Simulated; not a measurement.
# SbNiMn, PBE0: a self-consistent calculation at fixed positions

Program: an electronic-structure code (development build), plane waves with its own PAW datasets. The cell is a known structure type with other elements put in, at an estimated volume. It was generated, and needn't be a real material.

## Input

Lengths are in Å, energies in eV and positions fractional. Keys for the starting density, mixing and convergence are left out.

```yaml
crystal:
  lattice:
    - [0.0, 2.95653304, 2.95653304]
    - [2.95653304, 0.0, 2.95653304]
    - [2.95653304, 2.95653304, 0.0]
  atoms:
    - { symbol: Sb, position: [0.0, 0.0, 0.0] }
    - { symbol: Ni, position: [0.5, 0.5, 0.5], spin: 2.0 }
    - { symbol: Mn, position: [0.25, 0.25, 0.25], spin: -4.5 }
kpoints:
  mp_grid: { grid: [5, 5, 5], shift: [0, 0, 0] }
magnetization:
  spin_polarized: true
scf:
  occupations: { method: fermi_dirac }
hamiltonian:
  pseudopotentials: { kind: paw }
  xc: pbe0
basis:
  ecutwfc: 420
```

## Result

- Free energy: -16223.7716 eV per cell, -5407.9239 eV per atom (its zero depends on the PAW datasets)
- Energy extrapolated to zero smearing: -16223.7671 eV per cell
- Valence electrons: 48
- k-points at the start of the run: 10
- Spin: collinear
- Total spin moment of the cell: about -5.0 μB

Electrons near each atom are the smooth valence density's integral over a sphere (radii in Å: Sb 1.40, Ni 1.38, Mn 1.40). The spheres may overlap, only waves up to 11 Å⁻¹ are summed, and the values aren't ionic charges. The spin moments are the program's own, from other spheres that don't overlap.

| Atom | Electrons | Spin moment, μB |
|---|---|---|
| Sb 1 | 13.36 | 0.05 |
| Ni 2 | 17.55 | -1.07 |
| Mn 3 | 14.73 | -3.85 |

Long-wave Fourier components of the smooth valence density, as its integral over the cell times exp(-iG·r), in electrons:

| h k l | d, Å | Re | Im |
|---|---|---|---|
| 0 1 0 | 3.414 | -4.58 | -11.1 |
| 1 0 0 | 3.414 | -4.58 | -11.1 |
| 0 0 1 | 3.414 | -4.58 | -11.1 |
| 1 1 1 | 3.414 | -4.58 | 11.1 |
| 0 1 1 | 2.957 | 12.0 | 0.00 |
| 1 0 1 | 2.957 | 11.9 | 0.00 |
| 1 1 0 | 2.957 | 12.0 | 0.00 |
| 0 1 -1 | 2.091 | 24.8 | 0.00 |
| 1 0 -1 | 2.091 | 24.9 | 0.00 |
| 1 1 2 | 2.091 | 24.9 | 0.00 |
| 1 2 1 | 2.091 | 24.9 | 0.00 |
| 1 -1 0 | 2.091 | 24.9 | 0.00 |
| 2 1 1 | 2.091 | 24.8 | 0.00 |
| 0 2 1 | 1.783 | -4.54 | 6.57 |

This state isn't known to be the ground state.
